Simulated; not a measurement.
# Ga8Mn4, r2SCAN: a self-consistent calculation at fixed positions

Program: an electronic-structure code (development build), plane waves with its own PAW datasets. The cell is a known structure type with other elements put in, at an estimated volume. It was generated, and needn't be a real material.

## Input

Lengths are in Å, energies in eV and positions fractional. Keys for the starting density, mixing and convergence are left out.

```yaml
crystal:
  lattice:
    - [6.207841, 0.0, 0.0]
    - [0.0, 3.377465, 0.0]
    - [0.0, 0.0, 8.399131]
  atoms:
    - { symbol: Ga, position: [0.865, 0.25, 0.0407] }
    - { symbol: Ga, position: [0.635, 0.75, 0.5407] }
    - { symbol: Ga, position: [0.365, 0.25, 0.4593] }
    - { symbol: Ga, position: [0.135, 0.75, 0.9593] }
    - { symbol: Mn, position: [0.2498, 0.25, 0.1716] }
    - { symbol: Mn, position: [0.2502, 0.75, 0.6716] }
    - { symbol: Mn, position: [0.7498, 0.25, 0.3284] }
    - { symbol: Mn, position: [0.7502, 0.75, 0.8284] }
    - { symbol: Ga, position: [0.9369, 0.25, 0.6319] }
    - { symbol: Ga, position: [0.5631, 0.75, 0.1319] }
    - { symbol: Ga, position: [0.4369, 0.25, 0.8681] }
    - { symbol: Ga, position: [0.0631, 0.75, 0.3681] }
kpoints:
  mp_grid: { grid: [3, 5, 2], shift: [0.0, 0.5, 0.0] }
magnetization:
  spin_polarized: false
scf:
  occupations: { method: fermi_dirac }
  lower_state_search: "off"
hamiltonian:
  pseudopotentials: { kind: paw }
  xc: r2scan
basis:
  ecutwfc: 500
```

## Result

- Free energy: -45934.3216 eV per cell, -3827.8601 eV per atom (its zero depends on the PAW datasets)
- Energy extrapolated to zero smearing: -45934.0372 eV per cell
- Valence electrons: 164
- k-points at the start of the run: 12
- Spin: not polarised

Electrons near each atom are the smooth valence density's integral over a sphere (radii in Å: Ga 1.40, Mn 1.40). The spheres may overlap, only waves up to 11 Å⁻¹ are summed, and the values aren't ionic charges.

| Atom | Electrons |
|---|---|
| Ga 1 | 12.40 |
| Ga 2 | 12.40 |
| Ga 3 | 12.40 |
| Ga 4 | 12.40 |
| Mn 5 | 14.64 |
| Mn 6 | 14.64 |
| Mn 7 | 14.64 |
| Mn 8 | 14.64 |
| Ga 9 | 12.18 |
| Ga 10 | 12.18 |
| Ga 11 | 12.18 |
| Ga 12 | 12.18 |

Long-wave Fourier components of the smooth valence density, as its integral over the cell times exp(-iG·r), in electrons:

| h k l | d, Å | Re | Im |
|---|---|---|---|
| 1 0 1 | 4.992 | 0.83 | 0.00 |
| 1 0 -1 | 4.992 | 0.83 | 0.00 |
| 0 0 2 | 4.200 | 5.99 | 0.00 |
| 1 0 2 | 3.478 | -8.34 | 0.00 |
| 1 0 -2 | 3.478 | 8.34 | 0.00 |
| 0 1 1 | 3.134 | -19.7 | 0.00 |
| 0 1 -1 | 3.134 | 19.7 | 0.00 |
| 2 0 0 | 3.104 | -21.3 | 0.00 |
| 2 0 1 | 2.912 | -9.89 | 0.00 |
| 2 0 -1 | 2.912 | 9.89 | 0.00 |
| 1 1 1 | 2.797 | -2.59 | 0.00 |
| 1 1 -1 | 2.797 | -2.59 | 0.00 |
| 1 -1 1 | 2.797 | 2.59 | 0.00 |
| 1 -1 -1 | 2.797 | 2.59 | 0.00 |

This state isn't known to be the ground state.
